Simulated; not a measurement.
# KF3Co, BLYP with spin-orbit coupling: a self-consistent calculation at fixed positions

Program: an electronic-structure code (development build), plane waves with its own PAW datasets. The cell is strained, with displaced atoms. It was generated, and needn't be a real material.

## Input

Lengths are in Å, energies in eV and positions fractional. Keys for the starting density, mixing and convergence are left out.

```yaml
crystal:
  lattice:
    - [4.097913, -0.010091, -0.003101]
    - [-0.010091, 4.132498, 0.008789]
    - [-0.003101, 0.008789, 4.122354]
  atoms:
    - { symbol: K, position: [0.006052, 0.993921, 0.96589] }
    - { symbol: F, position: [0.999868, 0.48883, 0.507671] }
    - { symbol: F, position: [0.494145, 0.0117, 0.501468] }
    - { symbol: F, position: [0.476004, 0.485437, 0.01418] }
    - { symbol: Co, position: [0.499736, 0.498482, 0.523163], spin: 3, spin_axis: [-0.00075, 0.00213, 1.0] }
kpoints:
  mp_grid: { grid: [5, 4, 5], shift: [0.0, 0.0, 0.0] }
magnetization:
  noncollinear: true
  spin_orbit: true
scf:
  occupations: { method: fermi_dirac, width: 0.0938 }
hamiltonian:
  pseudopotentials: { kind: paw_fr }
  xc: blyp
basis:
  ecutwfc: 420
```

## Result

- Free energy: -9113.6162 eV per cell, -1822.7232 eV per atom (its zero depends on the PAW datasets)
- Energy extrapolated to zero smearing: -9113.5949 eV per cell
- Valence electrons: 47
- k-points at the start of the run: 100
- Spin: spinor wavefunctions
- Total spin moment of the cell: about (2.0, -0.5, 2.1) μB

Electrons near each atom are the smooth valence density's integral over a sphere (radii in Å: K 1.40, F 0.96, Co 1.39). The spheres may overlap, only waves up to 11 Å⁻¹ are summed, and the values aren't ionic charges. The spin moments are the program's own, under a smooth weight round each atom that overlaps its neighbours', so an atom can show some of a neighbour's spin and they needn't add up to the total.

| Atom | Electrons | Spin moment (x, y, z), μB |
|---|---|---|
| K 1 | 7.83 | 0.00, 0.00, 0.00 |
| F 2 | 6.71 | 0.15, -0.04, 0.17 |
| F 3 | 6.71 | 0.15, -0.04, 0.16 |
| F 4 | 6.71 | 0.15, -0.04, 0.16 |
| Co 5 | 16.35 | 1.75, -0.47, 1.88 |

Long-wave Fourier components of the smooth valence density, as its integral over the cell times exp(-iG·r), in electrons:

| h k l | d, Å | Re | Im |
|---|---|---|---|
| 0 1 0 | 4.132 | -13.9 | -1.36 |
| 0 0 1 | 4.122 | -13.9 | 3.19 |
| 1 0 0 | 4.098 | -13.8 | -1.43 |
| 0 1 1 | 2.925 | 11.5 | 0.12 |
| 1 -1 0 | 2.917 | 11.8 | -0.37 |
| 0 1 -1 | 2.912 | 11.6 | 1.05 |
| 1 0 -1 | 2.908 | 11.6 | -0.74 |
| 1 0 1 | 2.904 | 11.5 | -0.83 |
| 1 1 0 | 2.903 | 11.5 | 1.25 |
| 1 -1 -1 | 2.386 | 7.01 | -1.46 |
| 1 -1 1 | 2.377 | 7.13 | 2.00 |
| 1 1 1 | 2.376 | 7.07 | 2.92 |
| 1 1 -1 | 2.371 | 6.86 | -0.57 |
| 0 2 0 | 2.066 | 25.2 | 1.14 |

This state isn't known to be the ground state.
